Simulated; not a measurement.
# AgCe, PBE: a self-consistent calculation at fixed positions

Program: an electronic-structure code (development build), plane waves with its own PAW datasets. The cell matches entry 1509183 of the Crystallography Open Database, at 0.979 times its volume per atom.

## Input

Lengths are in Å, energies in eV and positions fractional. Keys for the starting density, mixing and convergence are left out.

```yaml
crystal:
  lattice:
    - [3.753213, 0.0, 0.0]
    - [0.0, 3.753213, 0.0]
    - [0.0, 0.0, 3.753213]
  atoms:
    - { symbol: Ag, position: [0.0, 0.0, 0.0] }
    - { symbol: Ce, position: [0.5, 0.5, 0.5] }
kpoints:
  mp_grid: { grid: [5, 5, 5], shift: [0.5, 0.5, 0.5] }
magnetization:
  spin_polarized: false
scf:
  occupations: { method: fermi_dirac }
  lower_state_search: "off"
hamiltonian:
  pseudopotentials: { kind: paw }
  xc: pbe
basis:
  ecutwfc: 420
```

## Result

- Free energy: -14166.3583 eV per cell, -7083.1791 eV per atom (its zero depends on the PAW datasets)
- Energy extrapolated to zero smearing: -14166.2184 eV per cell
- Valence electrons: 31
- k-points at the start of the run: 10
- Spin: not polarised

Electrons near each atom are the smooth valence density's integral over a sphere (radii in Å: Ag 1.40, Ce 1.40). The spheres may overlap, only waves up to 11 Å⁻¹ are summed, and the values aren't ionic charges.

| Atom | Electrons |
|---|---|
| Ag 1 | 18.10 |
| Ce 2 | 9.29 |

Long-wave Fourier components of the smooth valence density, as its integral over the cell times exp(-iG·r), in electrons:

| h k l | d, Å | Re | Im |
|---|---|---|---|
| 0 0 1 | 3.753 | 8.29 | 0.00 |
| 0 1 0 | 3.753 | 8.29 | 0.00 |
| 1 0 0 | 3.753 | 8.29 | 0.00 |
| 0 1 1 | 2.654 | 15.0 | 0.00 |
| 0 1 -1 | 2.654 | 15.0 | 0.00 |
| 1 0 1 | 2.654 | 15.0 | 0.00 |
| 1 0 -1 | 2.654 | 15.0 | 0.00 |
| 1 1 0 | 2.654 | 15.0 | 0.00 |
| 1 -1 0 | 2.654 | 15.0 | 0.00 |
| 1 1 1 | 2.167 | 6.96 | 0.00 |
| 1 1 -1 | 2.167 | 6.96 | 0.00 |
| 1 -1 1 | 2.167 | 6.96 | 0.00 |
| 1 -1 -1 | 2.167 | 6.96 | 0.00 |
| 0 0 2 | 1.877 | 8.67 | 0.00 |

This state isn't known to be the ground state.
